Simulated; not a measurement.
# Pt2La, PBE: a self-consistent calculation at fixed positions

Program: an electronic-structure code (development build), plane waves with its own PAW datasets. The cell is a known structure type with other elements put in, then strained and with its atoms displaced. It was generated, and needn't be a real material.

## Input

Lengths are in Å, energies in eV and positions fractional. Keys for the starting density, mixing and convergence are left out.

```yaml
crystal:
  lattice:
    - [-0.004015, 4.107052, -0.008153]
    - [4.142778, -0.004015, 0.004023]
    - [2.064694, 2.061017, -4.84651]
  atoms:
    - { symbol: Pt, position: [0.75769, 0.268579, 0.481328] }
    - { symbol: Pt, position: [0.219723, 0.736298, 0.521018] }
    - { symbol: La, position: [0.010365, 0.017464, 0.98636] }
kpoints:
  mp_grid: { grid: [5, 5, 4], shift: [0.0, 0.5, 0.5] }
magnetization:
  spin_polarized: false
scf:
  occupations: { method: gaussian, width: 0.0427 }
  lower_state_search: "off"
hamiltonian:
  pseudopotentials: { kind: paw }
  xc: pbe
basis:
  ecutwfc: 420
```

## Result

- Free energy: -31298.1364 eV per cell, -10432.7121 eV per atom (its zero depends on the PAW datasets)
- Energy extrapolated to zero smearing: -31298.1346 eV per cell
- Valence electrons: 47
- k-points at the start of the run: 50
- Spin: not polarised

Electrons near each atom are the smooth valence density's integral over a sphere (radii in Å: Pt 1.40, La 1.40). The spheres may overlap, only waves up to 11 Å⁻¹ are summed, and the values aren't ionic charges.

| Atom | Electrons |
|---|---|
| Pt 1 | 16.81 |
| Pt 2 | 16.82 |
| La 3 | 8.16 |

Long-wave Fourier components of the smooth valence density, as its integral over the cell times exp(-iG·r), in electrons:

| h k l | d, Å | Re | Im |
|---|---|---|---|
| 0 0 1 | 4.844 | -22.3 | 0.84 |
| 0 1 0 | 3.812 | 2.88 | -0.57 |
| 0 1 1 | 3.807 | 4.94 | -0.12 |
| 1 0 1 | 3.787 | 5.73 | 0.13 |
| 1 0 0 | 3.776 | 8.64 | -0.14 |
| 1 -1 0 | 2.920 | -17.1 | -1.64 |
| 1 1 1 | 2.914 | -17.1 | -1.37 |
| 0 1 -1 | 2.550 | 6.92 | -0.59 |
| 0 1 2 | 2.545 | 5.54 | 0.10 |
| 1 0 2 | 2.544 | 0.51 | 0.18 |
| 1 0 -1 | 2.534 | -1.53 | -0.78 |
| 1 -1 1 | 2.505 | 20.5 | 1.74 |
| 1 1 2 | 2.498 | 20.5 | 0.69 |
| 1 -1 -1 | 2.496 | 20.3 | 1.54 |

This state isn't known to be the ground state.
